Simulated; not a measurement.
# Cd2Se2, PBE: a self-consistent calculation at fixed positions

Program: an electronic-structure code (development build), plane waves with its own PAW datasets. The cell is strained, with displaced atoms. It was generated, and needn't be a real material.

## Input

Lengths are in Å, energies in eV and positions fractional. Keys for the starting density, mixing and convergence are left out.

```yaml
crystal:
  lattice:
    - [2.224602, 3.73321, -0.053972]
    - [-2.209172, 3.724301, -0.008224]
    - [-0.074661, -0.058603, 7.24371]
  atoms:
    - { symbol: Cd, position: [0.661027, 0.633795, 0.988911] }
    - { symbol: Cd, position: [0.361545, 0.263772, 0.49502] }
    - { symbol: Se, position: [0.629272, 0.705624, 0.329886] }
    - { symbol: Se, position: [0.314245, 0.341665, 0.871814] }
kpoints:
  mp_grid: { grid: [5, 5, 3], shift: [0.5, 0.5, 0.5] }
magnetization:
  spin_polarized: false
scf:
  occupations: { method: fermi_dirac }
  lower_state_search: "off"
hamiltonian:
  pseudopotentials: { kind: paw }
  xc: pbe
basis:
  ecutwfc: 420
```

## Result

- Free energy: -27449.0042 eV per cell, -6862.2511 eV per atom (its zero depends on the PAW datasets)
- Energy extrapolated to zero smearing: -27449.0042 eV per cell
- Valence electrons: 72
- k-points at the start of the run: 38
- Spin: not polarised

Electrons near each atom are the smooth valence density's integral over a sphere (radii in Å: Cd 1.40, Se 1.40). The spheres may overlap, only waves up to 11 Å⁻¹ are summed, and the values aren't ionic charges.

| Atom | Electrons |
|---|---|
| Cd 1 | 18.80 |
| Cd 2 | 18.66 |
| Se 3 | 15.10 |
| Se 4 | 15.05 |

Long-wave Fourier components of the smooth valence density, as its integral over the cell times exp(-iG·r), in electrons:

| h k l | d, Å | Re | Im |
|---|---|---|---|
| 0 0 1 | 7.242 | 3.11 | -1.64 |
| 1 0 0 | 3.817 | -31.5 | -1.15 |
| 0 1 0 | 3.804 | -21.7 | -2.26 |
| 1 1 0 | 3.728 | -28.1 | -4.19 |
| 0 0 2 | 3.621 | 22.7 | 25.5 |
| 1 0 -1 | 3.414 | -11.7 | 8.22 |
| 0 1 1 | 3.381 | 4.57 | 10.4 |
| 0 1 -1 | 3.355 | -26.9 | 15.2 |
| 1 0 1 | 3.341 | 16.3 | 15.1 |
| 1 1 -1 | 3.337 | 19.0 | -12.9 |
| 1 1 1 | 3.293 | -9.90 | -11.8 |
| 1 0 -2 | 2.662 | -12.8 | 8.57 |
| 0 1 2 | 2.635 | -7.69 | -16.8 |
| 1 1 -2 | 2.619 | -9.09 | 11.9 |

This state isn't known to be the ground state.
